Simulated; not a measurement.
# Bi2K2Ag12, PBE: a self-consistent calculation at fixed positions

Program: an electronic-structure code (development build), plane waves with its own PAW datasets. The cell is a known structure type with other elements put in, at an estimated volume. It was generated, and needn't be a real material.

## Input

Lengths are in Å, energies in eV and positions fractional. Keys for the starting density, mixing and convergence are left out.

```yaml
crystal:
  lattice:
    - [5.903617, 0.0, 0.0]
    - [0.0, 5.903617, 0.0]
    - [0.0, 0.0, 11.328015]
  atoms:
    - { symbol: Bi, position: [0.0, 0.0, 0.25] }
    - { symbol: Bi, position: [0.0, 0.0, 0.75] }
    - { symbol: K, position: [0.5, 0.5, 0.0] }
    - { symbol: K, position: [0.5, 0.5, 0.5] }
    - { symbol: Ag, position: [0.29, 0.71, 0.25] }
    - { symbol: Ag, position: [0.71, 0.71, 0.75] }
    - { symbol: Ag, position: [0.71, 0.29, 0.25] }
    - { symbol: Ag, position: [0.29, 0.29, 0.75] }
    - { symbol: Ag, position: [0.28, 0.13, 0.11] }
    - { symbol: Ag, position: [0.13, 0.72, 0.89] }
    - { symbol: Ag, position: [0.72, 0.87, 0.11] }
    - { symbol: Ag, position: [0.87, 0.28, 0.89] }
    - { symbol: Ag, position: [0.72, 0.13, 0.61] }
    - { symbol: Ag, position: [0.87, 0.72, 0.39] }
    - { symbol: Ag, position: [0.28, 0.87, 0.61] }
    - { symbol: Ag, position: [0.13, 0.28, 0.39] }
kpoints:
  mp_grid: { grid: [3, 3, 2], shift: [0.5, 0.5, 0.0] }
magnetization:
  spin_polarized: false
scf:
  occupations: { method: fermi_dirac, width: 0.1023 }
  lower_state_search: "off"
hamiltonian:
  pseudopotentials: { kind: paw }
  xc: pbe
basis:
  ecutwfc: 420
```

## Result

- Free energy: -118938.9395 eV per cell, -7433.6837 eV per atom (its zero depends on the PAW datasets)
- Energy extrapolated to zero smearing: -118938.8124 eV per cell
- Valence electrons: 276
- k-points at the start of the run: 6
- Spin: not polarised

Electrons near each atom are the smooth valence density's integral over a sphere (radii in Å: Bi 1.40, K 1.40, Ag 1.40). The spheres may overlap, only waves up to 11 Å⁻¹ are summed, and the values aren't ionic charges.

| Atom | Electrons |
|---|---|
| Bi 1 | 13.66 |
| Bi 2 | 13.66 |
| K 3 | 7.99 |
| K 4 | 7.99 |
| Ag 5 | 18.12 |
| Ag 6 | 18.12 |
| Ag 7 | 18.12 |
| Ag 8 | 18.12 |
| Ag 9 | 18.12 |
| Ag 10 | 18.12 |
| Ag 11 | 18.12 |
| Ag 12 | 18.12 |
| Ag 13 | 18.12 |
| Ag 14 | 18.12 |
| Ag 15 | 18.12 |
| Ag 16 | 18.12 |

Long-wave Fourier components of the smooth valence density, as its integral over the cell times exp(-iG·r), in electrons:

| h k l | d, Å | Re | Im |
|---|---|---|---|
| 0 1 0 | 5.904 | 26.8 | 0.00 |
| 1 0 0 | 5.904 | 26.8 | 0.00 |
| 0 0 2 | 5.664 | -51.8 | 0.00 |
| 1 1 0 | 4.175 | 21.7 | 0.00 |
| 1 -1 0 | 4.175 | 21.7 | 0.00 |
| 0 1 2 | 4.087 | -12.5 | -51.5 |
| 0 1 -2 | 4.087 | -12.5 | 51.5 |
| 1 0 2 | 4.087 | -12.5 | 51.5 |
| 1 0 -2 | 4.087 | -12.5 | -51.5 |
| 1 1 1 | 3.917 | 0.00 | -1.48 |
| 1 1 -1 | 3.917 | 0.00 | 1.48 |
| 1 -1 1 | 3.917 | 0.00 | 1.48 |
| 1 -1 -1 | 3.917 | 0.00 | -1.48 |
| 1 1 2 | 3.360 | -12.6 | 0.00 |

This state isn't known to be the ground state.
